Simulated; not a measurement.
# La2Fe2As2O2, r2SCAN +U: a self-consistent calculation at fixed positions

Program: an electronic-structure code (development build), plane waves with its own PAW datasets. The cell is strained, with displaced atoms. It was generated, and needn't be a real material.

## Input

Lengths are in Å, energies in eV and positions fractional. Keys for the starting density, mixing and convergence are left out.

```yaml
crystal:
  lattice:
    - [4.025916, -0.011287, -0.011052]
    - [-0.011287, 4.043731, 0.024119]
    - [-0.02394, 0.052245, 8.755725]
  atoms:
    - { symbol: La, position: [0.262095, 0.240982, 0.134949] }
    - { symbol: La, position: [0.753636, 0.763795, 0.854383] }
    - { symbol: Fe, position: [0.741125, 0.246617, 0.50127] }
    - { symbol: Fe, position: [0.247928, 0.75246, 0.503662] }
    - { symbol: As, position: [0.25943, 0.244218, 0.649061] }
    - { symbol: As, position: [0.742739, 0.737714, 0.34939] }
    - { symbol: O, position: [0.768524, 0.251478, 0.998429] }
    - { symbol: O, position: [0.260074, 0.751717, 0.996061] }
kpoints:
  mp_grid: { grid: [5, 5, 2], shift: [0.5, 0.5, 0.0] }
magnetization:
  spin_polarized: true
scf:
  occupations: { method: fermi_dirac }
hamiltonian:
  pseudopotentials: { kind: paw }
  xc: r2scan
  hubbard:
    projectors: all-electron-ortho-atomic
    sites:
      - { species: Fe, l: d, u_eff: 5.2 }
      - { species: O, l: p, u_eff: 1.19 }
total_charge: -1
basis:
  ecutwfc: 500
```

## Result

- Free energy: -32359.2941 eV per cell, -4044.9118 eV per atom (its zero depends on the PAW datasets)
- Energy extrapolated to zero smearing: -32359.2607 eV per cell
- Valence electrons: 97
- k-points at the start of the run: 26
- Spin: collinear
- Total spin moment of the cell: about 0.0 μB

Electrons near each atom are the smooth valence density's integral over a sphere (radii in Å: La 1.40, Fe 1.40, As 1.40, O 0.95). The spheres may overlap, only waves up to 11 Å⁻¹ are summed, and the values aren't ionic charges. The spin moments are the program's own, from other spheres that don't overlap.

| Atom | Electrons | Spin moment, μB |
|---|---|---|
| La 1 | 8.35 | 0.00 |
| La 2 | 8.33 | 0.01 |
| Fe 3 | 15.80 | 2.77 |
| Fe 4 | 15.79 | -2.79 |
| As 5 | 14.56 | 0.02 |
| As 6 | 14.50 | -0.02 |
| O 7 | 5.81 | 0.00 |
| O 8 | 5.81 | 0.01 |

Long-wave Fourier components of the smooth valence density, as its integral over the cell times exp(-iG·r), in electrons:

| h k l | d, Å | Re | Im |
|---|---|---|---|
| 0 0 1 | 8.755 | -23.5 | 1.00 |
| 0 0 2 | 4.378 | 27.6 | -0.72 |
| 0 1 0 | 4.043 | 0.90 | -0.04 |
| 1 0 0 | 4.026 | -1.87 | -0.02 |
| 0 1 1 | 3.688 | 10.1 | 1.03 |
| 1 0 -1 | 3.665 | -9.19 | -0.48 |
| 0 1 -1 | 3.654 | -9.60 | -1.39 |
| 1 0 1 | 3.650 | 11.8 | 0.09 |
| 0 1 2 | 2.988 | -26.2 | -1.72 |
| 1 0 -2 | 2.971 | 27.2 | -1.26 |
| 1 0 2 | 2.955 | -26.9 | -0.21 |
| 0 1 -2 | 2.953 | 26.8 | 0.29 |
| 0 0 3 | 2.918 | -1.34 | 1.12 |
| 1 -1 0 | 2.861 | -4.25 | -1.47 |

This state isn't known to be the ground state.
